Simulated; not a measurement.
# Nb6Te2, r2SCAN: a self-consistent calculation at fixed positions

Program: an electronic-structure code (development build), plane waves with its own PAW datasets. The cell is a known structure type with other elements put in, then strained and with its atoms displaced. It was generated, and needn't be a real material.

## Input

Lengths are in Å, energies in eV and positions fractional. Keys for the starting density, mixing and convergence are left out.

```yaml
crystal:
  lattice:
    - [5.48527, 0.00726, -0.005963]
    - [0.00726, 5.548299, 0.154003]
    - [-0.005963, 0.154003, 5.472309]
  atoms:
    - { symbol: Nb, position: [0.267653, 0.977589, 0.514017] }
    - { symbol: Nb, position: [0.490525, 0.752453, 0.003179] }
    - { symbol: Nb, position: [0.750299, 0.012465, 0.502164] }
    - { symbol: Nb, position: [0.482716, 0.239078, 0.990316] }
    - { symbol: Nb, position: [0.987817, 0.495411, 0.74705] }
    - { symbol: Nb, position: [0.981171, 0.486075, 0.260199] }
    - { symbol: Te, position: [0.009414, 0.974384, 0.997336] }
    - { symbol: Te, position: [0.495021, 0.520754, 0.501988] }
kpoints:
  mp_grid: { grid: [4, 3, 4], shift: [0.0, 0.5, 0.0] }
magnetization:
  spin_polarized: false
scf:
  occupations: { method: fermi_dirac }
  lower_state_search: "off"
hamiltonian:
  pseudopotentials: { kind: paw }
  xc: r2scan
basis:
  ecutwfc: 500
```

## Result

- Free energy: -41371.6323 eV per cell, -5171.4540 eV per atom (its zero depends on the PAW datasets)
- Energy extrapolated to zero smearing: -41371.5443 eV per cell
- Valence electrons: 110
- k-points at the start of the run: 26
- Spin: not polarised

Electrons near each atom are the smooth valence density's integral over a sphere (radii in Å: Nb 1.40, Te 1.40). The spheres may overlap, only waves up to 11 Å⁻¹ are summed, and the values aren't ionic charges.

| Atom | Electrons |
|---|---|
| Nb 1 | 11.30 |
| Nb 2 | 11.29 |
| Nb 3 | 11.26 |
| Nb 4 | 11.23 |
| Nb 5 | 11.26 |
| Nb 6 | 11.26 |
| Te 7 | 14.19 |
| Te 8 | 14.21 |

Long-wave Fourier components of the smooth valence density, as its integral over the cell times exp(-iG·r), in electrons:

| h k l | d, Å | Re | Im |
|---|---|---|---|
| 0 1 0 | 5.542 | 0.75 | 3.31 |
| 1 0 0 | 5.485 | -1.21 | -0.85 |
| 0 0 1 | 5.466 | -0.85 | 1.91 |
| 0 1 1 | 4.005 | 6.67 | 0.83 |
| 1 1 0 | 3.904 | 5.15 | -2.85 |
| 1 -1 0 | 3.893 | 1.66 | -1.11 |
| 1 0 -1 | 3.876 | 4.47 | -1.61 |
| 1 0 1 | 3.867 | 6.59 | -2.28 |
| 0 1 -1 | 3.787 | 6.56 | -1.00 |
| 1 1 1 | 3.235 | -1.94 | 2.09 |
| 1 -1 -1 | 3.234 | 1.39 | -4.13 |
| 1 1 -1 | 3.122 | -0.38 | 1.84 |
| 1 -1 1 | 3.111 | 3.75 | -3.75 |
| 0 2 0 | 2.771 | 28.8 | 2.07 |

This state isn't known to be the ground state.
